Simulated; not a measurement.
# Pt4, a composed functional: a self-consistent calculation at fixed positions

Program: an electronic-structure code (development build), plane waves with its own PAW datasets. The cell is strained, with displaced atoms. It was generated, and needn't be a real material.

## Input

Lengths are in Å, energies in eV and positions fractional. Keys for the starting density, mixing and convergence are left out.

```yaml
crystal:
  lattice:
    - [-1.934039, 3.863471, 1.884036]
    - [1.970658, -1.922156, 3.785533]
    - [1.929411, 1.919719, 0.019405]
  atoms:
    - { symbol: Pt, position: [0.995149, 0.996478, 0.000866] }
    - { symbol: Pt, position: [0.042014, 0.48824, 0.477241] }
    - { symbol: Pt, position: [0.487905, 0.766002, 0.746691] }
    - { symbol: Pt, position: [0.457678, 0.246496, 0.29754] }
kpoints:
  mp_grid: { grid: [3, 3, 4], shift: [0, 0, 0] }
magnetization:
  spin_polarized: false
scf:
  occupations: { method: fermi_dirac }
hamiltonian:
  pseudopotentials: { kind: paw }
  xc: { exchange: pbe, correlation: pbe, exx: { coeff: 0.057 } }
basis:
  ecutwfc: 420
```

## Result

The hybrid ran on the mesh above. Its free energy and density were then corrected to a 4×4×7 mesh, by adding the change that a PBE run showed between the two meshes.

- Free energy: -50089.6260 eV per cell, -12522.4065 eV per atom (its zero depends on the PAW datasets)
- Valence electrons: 72
- k-points at the start of the run: 19
- Spin: not polarised

Electrons near each atom are the smooth valence density's integral over a sphere (radii in Å: Pt 1.40). The spheres may overlap, only waves up to 11 Å⁻¹ are summed, and the values aren't ionic charges.

| Atom | Electrons |
|---|---|
| Pt 1 | 17.38 |
| Pt 2 | 17.43 |
| Pt 3 | 17.38 |
| Pt 4 | 17.44 |

Long-wave Fourier components of the smooth valence density, as its integral over the cell times exp(-iG·r), in electrons:

| h k l | d, Å | Re | Im |
|---|---|---|---|
| 0 1 0 | 4.587 | 1.79 | -0.80 |
| 1 0 0 | 4.421 | 0.04 | -7.99 |
| 1 -1 0 | 3.556 | 1.53 | 4.40 |
| 1 1 0 | 2.907 | -3.07 | 2.10 |
| 1 0 1 | 2.604 | 1.27 | 1.41 |
| 0 0 1 | 2.598 | -2.85 | -0.97 |
| 0 1 1 | 2.335 | 0.15 | 4.79 |
| 1 -1 1 | 2.309 | 0.01 | -2.69 |
| 0 2 0 | 2.293 | 0.07 | 2.73 |
| 1 -2 0 | 2.225 | 29.1 | 0.60 |
| 1 1 1 | 2.223 | 30.2 | -0.11 |
| 2 0 0 | 2.210 | 27.8 | 1.62 |
| 0 1 -1 | 2.193 | 29.1 | 1.13 |
| 2 -1 0 | 2.167 | -0.45 | 3.74 |

This state isn't known to be the ground state.
